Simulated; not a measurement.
# CuHg, PBE: a self-consistent calculation at fixed positions

Program: an electronic-structure code (development build), plane waves with its own PAW datasets. The system is an isolated atom, molecule or cluster in a periodic box.

## Input

Lengths are in Å, energies in eV and positions fractional. Keys for the starting density, mixing and convergence are left out.

```yaml
crystal:
  lattice:
    - [10.948239, 0.0, 0.0]
    - [0.0, 9.734723, 0.0]
    - [0.0, 0.0, 8.441087]
  atoms:
    - { symbol: Cu, position: [0.69495, 0.975209, 0.304246] }
    - { symbol: Hg, position: [0.501626, 0.910132, 0.398491] }
kpoints:
  mp_grid: { grid: [1, 1, 1], shift: [0.0, 0.0, 0.0] }
magnetization:
  spin_polarized: false
scf:
  occupations: { method: fermi_dirac }
  lower_state_search: "off"
hamiltonian:
  pseudopotentials: { kind: paw }
  xc: pbe
basis:
  ecutwfc: 420
```

## Result

- Free energy: -20435.2619 eV per cell, -10217.6309 eV per atom (its zero depends on the PAW datasets)
- Energy extrapolated to zero smearing: -20435.1926 eV per cell
- Valence electrons: 39
- k-points at the start of the run: 1
- Spin: not polarised

Electrons near each atom are the smooth valence density's integral over a sphere (radii in Å: Cu 1.40, Hg 1.40). The spheres may overlap, only waves up to 11 Å⁻¹ are summed, and the values aren't ionic charges.

| Atom | Electrons |
|---|---|
| Cu 1 | 18.21 |
| Hg 2 | 18.54 |

Long-wave Fourier components of the smooth valence density, as its integral over the cell times exp(-iG·r), in electrons:

| h k l | d, Å | Re | Im |
|---|---|---|---|
| 1 0 0 | 10.948 | -25.5 | 17.7 |
| 0 1 0 | 9.735 | 34.3 | 13.0 |
| 0 0 1 | 8.441 | -21.1 | -28.3 |
| 1 1 0 | 7.275 | -24.2 | 6.20 |
| 1 -1 0 | 7.275 | -18.7 | 27.6 |
| 1 0 1 | 6.685 | 32.4 | 10.7 |
| 1 0 -1 | 6.685 | 0.51 | -22.2 |
| 0 1 1 | 6.377 | -9.68 | -34.1 |
| 0 1 -1 | 6.377 | -26.2 | 16.9 |
| 1 1 1 | 5.511 | 23.5 | 18.7 |
| 1 1 -1 | 5.511 | 5.53 | -14.4 |
| 1 -1 1 | 5.511 | 34.3 | -1.52 |
| 1 -1 -1 | 5.511 | -8.96 | -24.9 |
| 2 0 0 | 5.474 | 3.73 | -11.5 |

This state isn't known to be the ground state.
